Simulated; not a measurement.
# YRh3B, PBE: a self-consistent calculation at fixed positions

Program: an electronic-structure code (development build), plane waves with its own PAW datasets. The cell is strained, with displaced atoms. It was generated, and needn't be a real material.

## Input

Lengths are in Å, energies in eV and positions fractional. Keys for the starting density, mixing and convergence are left out.

```yaml
crystal:
  lattice:
    - [4.106241, 0.001015, -0.000244]
    - [0.001015, 4.103607, 0.000121]
    - [-0.000244, 0.000121, 4.111458]
  atoms:
    - { symbol: "Y", position: [0.973431, 0.054768, 0.95509] }
    - { symbol: Rh, position: [0.93415, 0.493086, 0.416591] }
    - { symbol: Rh, position: [0.514019, 0.983016, 0.49716] }
    - { symbol: Rh, position: [0.468009, 0.523279, 0.016964] }
    - { symbol: B, position: [0.511171, 0.544855, 0.495747] }
kpoints:
  mp_grid: { grid: [5, 5, 5], shift: [0.0, 0.5, 0.0] }
magnetization:
  spin_polarized: false
scf:
  occupations: { method: fermi_dirac }
  lower_state_search: "off"
hamiltonian:
  pseudopotentials: { kind: paw }
  xc: pbe
basis:
  ecutwfc: 420
```

## Result

- Free energy: -23214.6987 eV per cell, -4642.9397 eV per atom (its zero depends on the PAW datasets)
- Energy extrapolated to zero smearing: -23214.6438 eV per cell
- Valence electrons: 65
- k-points at the start of the run: 63
- Spin: not polarised

Electrons near each atom are the smooth valence density's integral over a sphere (radii in Å: Y 1.40, Rh 1.40, B 1.15). The spheres may overlap, only waves up to 11 Å⁻¹ are summed, and the values aren't ionic charges.

| Atom | Electrons |
|---|---|
| Y 1 | 9.18 |
| Rh 2 | 16.87 |
| Rh 3 | 16.78 |
| Rh 4 | 16.70 |
| B 5 | 4.23 |

Long-wave Fourier components of the smooth valence density, as its integral over the cell times exp(-iG·r), in electrons:

| h k l | d, Å | Re | Im |
|---|---|---|---|
| 0 0 1 | 4.112 | -6.57 | -6.30 |
| 1 0 0 | 4.106 | -8.89 | 5.21 |
| 0 1 0 | 4.104 | -8.23 | 0.91 |
| 1 0 -1 | 2.906 | -3.60 | -3.89 |
| 1 0 1 | 2.905 | -0.28 | -8.05 |
| 0 1 1 | 2.905 | -5.34 | 6.23 |
| 0 1 -1 | 2.904 | -6.20 | -8.81 |
| 1 1 0 | 2.903 | -3.16 | -5.70 |
| 1 -1 0 | 2.902 | -4.46 | 4.57 |
| 1 1 -1 | 2.372 | 27.8 | -0.42 |
| 1 1 1 | 2.372 | 24.4 | 7.64 |
| 1 -1 -1 | 2.371 | 27.0 | 1.34 |
| 1 -1 1 | 2.371 | 23.5 | 9.57 |
| 0 0 2 | 2.056 | 20.3 | 6.37 |

This state isn't known to be the ground state.
